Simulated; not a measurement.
# Sr4NH, a composed functional: a self-consistent calculation at fixed positions

Program: an electronic-structure code (development build), plane waves with its own PAW datasets. The cell is a crystal's, with a point defect. It was generated, and needn't be a real material.

## Input

Lengths are in Å, energies in eV and positions fractional. Keys for the starting density, mixing and convergence are left out.

```yaml
crystal:
  lattice:
    - [5.683371, 3.225953, 0.023257]
    - [-1.925214, 3.279226, -0.032104]
    - [1.942499, 1.038712, 6.53004]
  atoms:
    - { symbol: Sr, position: [0.207972, 0.566665, 0.768662] }
    - { symbol: Sr, position: [0.739779, 0.969268, 0.7802] }
    - { symbol: Sr, position: [0.25836, 0.951426, 0.172169] }
    - { symbol: Sr, position: [0.741615, 0.50345, 0.157825] }
    - { symbol: "N", position: [0.063534, 0.018568, 0.952004] }
    - { symbol: H, position: [0.466159, 0.520419, 0.023461] }
kpoints:
  mp_grid: { grid: [2, 3, 2], shift: [0, 0, 0] }
magnetization:
  spin_polarized: false
scf:
  occupations: { method: fermi_dirac }
hamiltonian:
  pseudopotentials: { kind: paw }
  xc:
    exchange: pbe
    correlation: pbe
    exx: { coeff: 0.334, omega: 0.213 }
basis:
  ecutwfc: 420
```

## Result

The hybrid ran on the mesh above. Its free energy and density were then corrected to a 3×5×3 mesh, by adding the change that a PBE run showed between the two meshes.

- Free energy: -14589.7717 eV per cell, -2431.6286 eV per atom (its zero depends on the PAW datasets)
- Valence electrons: 46
- k-points at the start of the run: 8
- Spin: not polarised

Electrons near each atom are the smooth valence density's integral over a sphere (radii in Å: Sr 1.40, N 1.02, H 0.66). The spheres may overlap, only waves up to 11 Å⁻¹ are summed, and the values aren't ionic charges.

| Atom | Electrons |
|---|---|
| Sr 1 | 8.32 |
| Sr 2 | 8.10 |
| Sr 3 | 8.22 |
| Sr 4 | 8.10 |
| N 5 | 4.86 |
| H 6 | 0.68 |

Long-wave Fourier components of the smooth valence density, as its integral over the cell times exp(-iG·r), in electrons:

| h k l | d, Å | Re | Im |
|---|---|---|---|
| 0 0 1 | 6.521 | 16.2 | 3.35 |
| 1 0 0 | 6.185 | 4.24 | -1.84 |
| 1 0 1 | 5.451 | 3.08 | 2.82 |
| 1 0 -1 | 3.903 | 2.63 | -4.04 |
| 0 1 0 | 3.802 | 3.44 | 4.95 |
| 1 0 2 | 3.367 | 1.99 | 2.57 |
| 0 1 -1 | 3.309 | 4.28 | -0.37 |
| 0 0 2 | 3.261 | -10.3 | -3.83 |
| 0 1 1 | 3.260 | 1.43 | 2.20 |
| 1 -1 0 | 3.251 | 0.51 | -1.69 |
| 1 1 0 | 3.227 | 5.04 | -1.93 |
| 2 0 1 | 3.226 | 0.86 | -2.88 |
| 1 -1 1 | 3.150 | -12.8 | -4.41 |
| 2 0 0 | 3.092 | -15.1 | -5.41 |

This state isn't known to be the ground state.
